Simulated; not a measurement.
# Na4Ag2As2, PBE: a self-consistent calculation at fixed positions

Program: an electronic-structure code (development build), plane waves with its own PAW datasets. The cell is strained, with displaced atoms. It was generated, and needn't be a real material.

## Input

Lengths are in Å, energies in eV and positions fractional. Keys for the starting density, mixing and convergence are left out.

```yaml
crystal:
  lattice:
    - [4.495396, 3.761208, -0.010853]
    - [4.472299, -3.733622, -0.016309]
    - [0.017274, -0.004144, -5.691586]
  atoms:
    - { symbol: Na, position: [0.675435, 0.952555, 0.713774] }
    - { symbol: Na, position: [0.347781, 0.040078, 0.230989] }
    - { symbol: Na, position: [0.946311, 0.673564, 0.268298] }
    - { symbol: Na, position: [0.046623, 0.297861, 0.761027] }
    - { symbol: Ag, position: [0.511257, 0.496211, 0.032213] }
    - { symbol: Ag, position: [0.508825, 0.466778, 0.47703] }
    - { symbol: As, position: [0.231639, 0.773164, 0.745539] }
    - { symbol: As, position: [0.813817, 0.217674, 0.257342] }
kpoints:
  mp_grid: { grid: [3, 3, 3], shift: [0.0, 0.5, 0.0] }
magnetization:
  spin_polarized: false
scf:
  occupations: { method: methfessel_paxton, width: 0.0889 }
  lower_state_search: "off"
hamiltonian:
  pseudopotentials: { kind: paw }
  xc: pbe
basis:
  ecutwfc: 420
```

## Result

- Free energy: -30841.6706 eV per cell, -3855.2088 eV per atom (its zero depends on the PAW datasets)
- Energy extrapolated to zero smearing: -30841.6706 eV per cell
- Valence electrons: 104
- k-points at the start of the run: 14
- Spin: not polarised

Electrons near each atom are the smooth valence density's integral over a sphere (radii in Å: Na 1.40, Ag 1.40, As 1.40). The spheres may overlap, only waves up to 11 Å⁻¹ are summed, and the values aren't ionic charges.

| Atom | Electrons |
|---|---|
| Na 1 | 8.25 |
| Na 2 | 8.24 |
| Na 3 | 8.26 |
| Na 4 | 8.24 |
| Ag 5 | 18.15 |
| Ag 6 | 18.19 |
| As 7 | 13.97 |
| As 8 | 14.12 |

Long-wave Fourier components of the smooth valence density, as the integral over the cell of the density times exp(-iG·r), in electrons:

| h k l | d, Å | Re | Im |
|---|---|---|---|
| 1 0 0 | 5.768 | -19.8 | 2.08 |
| 0 1 0 | 5.733 | -19.3 | -3.93 |
| 0 0 1 | 5.691 | -2.38 | -5.89 |
| 1 1 0 | 4.484 | 34.9 | -1.71 |
| 1 0 1 | 4.057 | 15.2 | 0.42 |
| 0 1 1 | 4.049 | -15.3 | 6.46 |
| 1 0 -1 | 4.046 | -15.5 | -5.57 |
| 0 1 -1 | 4.029 | 13.6 | -4.43 |
| 1 -1 0 | 3.747 | 2.81 | -1.11 |
| 1 1 1 | 3.533 | -0.53 | -8.14 |
| 1 1 -1 | 3.512 | 0.49 | -2.43 |
| 1 -1 -1 | 3.132 | 19.3 | 4.68 |
| 1 -1 1 | 3.128 | -17.2 | -2.80 |
| 2 0 0 | 2.884 | 12.6 | 3.08 |

This state isn't known to be the ground state.
